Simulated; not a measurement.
# Te5K2Ge2, a composed functional: a self-consistent calculation at fixed positions

Program: an electronic-structure code (development build), plane waves with its own PAW datasets. The cell is a crystal's, with a point defect. It was generated, and needn't be a real material.

## Input

Lengths are in Å, energies in eV and positions fractional. Keys for the starting density, mixing and convergence are left out.

```yaml
crystal:
  lattice:
    - [7.325384, -0.009496, -0.029432]
    - [-3.670916, 6.395536, -0.025165]
    - [-3.69489, 2.088923, 7.274931]
  atoms:
    - { symbol: Te, position: [0.922644, 0.679334, 0.74453] }
    - { symbol: Te, position: [0.54985, 0.119564, 0.721598] }
    - { symbol: Te, position: [0.10171, 0.324306, 0.242537] }
    - { symbol: Te, position: [0.694512, 0.594196, 0.253128] }
    - { symbol: Te, position: [0.474477, 0.886434, 0.244553] }
    - { symbol: K, position: [0.34354, 0.679513, 0.004053] }
    - { symbol: K, position: [0.648808, 0.279752, 0.990934] }
    - { symbol: Ge, position: [0.070199, 0.891734, 0.202032] }
    - { symbol: Ge, position: [0.867213, 0.036393, 0.818178] }
kpoints:
  mp_grid: { grid: [3, 3, 3], shift: [0.5, 0.5, 0.5] }
magnetization:
  spin_polarized: false
scf:
  occupations: { method: gaussian, width: 0.1683 }
  lower_state_search: "off"
hamiltonian:
  pseudopotentials: { kind: paw }
  xc:
    exchange: { pbe: { weight: 1.0, kappa: 0.927, mu: 0.143 } }
    correlation: { pbe: { weight: 1.0, beta: 0.0488 } }
basis:
  ecutwfc: 420
```

## Result

- Free energy: -46161.7200 eV per cell, -5129.0800 eV per atom (its zero depends on the PAW datasets)
- Energy extrapolated to zero smearing: -46161.6621 eV per cell
- Valence electrons: 126
- k-points at the start of the run: 14
- Spin: not polarised

Electrons near each atom are the smooth valence density's integral over a sphere (radii in Å: Te 1.40, K 1.40, Ge 1.40). The spheres may overlap, only waves up to 11 Å⁻¹ are summed, and the values aren't ionic charges.

| Atom | Electrons |
|---|---|
| Te 1 | 13.99 |
| Te 2 | 14.19 |
| Te 3 | 14.01 |
| Te 4 | 14.08 |
| Te 5 | 14.08 |
| K 6 | 8.26 |
| K 7 | 8.09 |
| Ge 8 | 12.57 |
| Ge 9 | 12.66 |

Long-wave Fourier components of the smooth valence density, as its integral over the cell times exp(-iG·r), in electrons:

| h k l | d, Å | Re | Im |
|---|---|---|---|
| 0 0 1 | 7.273 | 22.7 | -15.0 |
| 0 1 0 | 6.154 | 14.2 | 12.0 |
| 1 -1 -1 | 6.109 | -15.4 | 18.1 |
| 1 0 0 | 6.074 | 2.90 | 17.0 |
| 1 0 -1 | 5.519 | 22.0 | -2.77 |
| 1 -1 0 | 5.494 | -7.42 | -6.05 |
| 0 1 1 | 5.484 | 13.5 | 14.0 |
| 0 1 -1 | 4.175 | -8.33 | -9.98 |
| 1 -1 -2 | 4.143 | 5.83 | 2.91 |
| 1 0 1 | 4.110 | -18.8 | 3.08 |
| 1 -2 -1 | 3.687 | 17.6 | -15.3 |
| 1 1 0 | 3.679 | -3.36 | 2.31 |
| 2 -1 -1 | 3.663 | 6.23 | 8.09 |
| 0 0 2 | 3.636 | -57.2 | -3.59 |

This state isn't known to be the ground state.
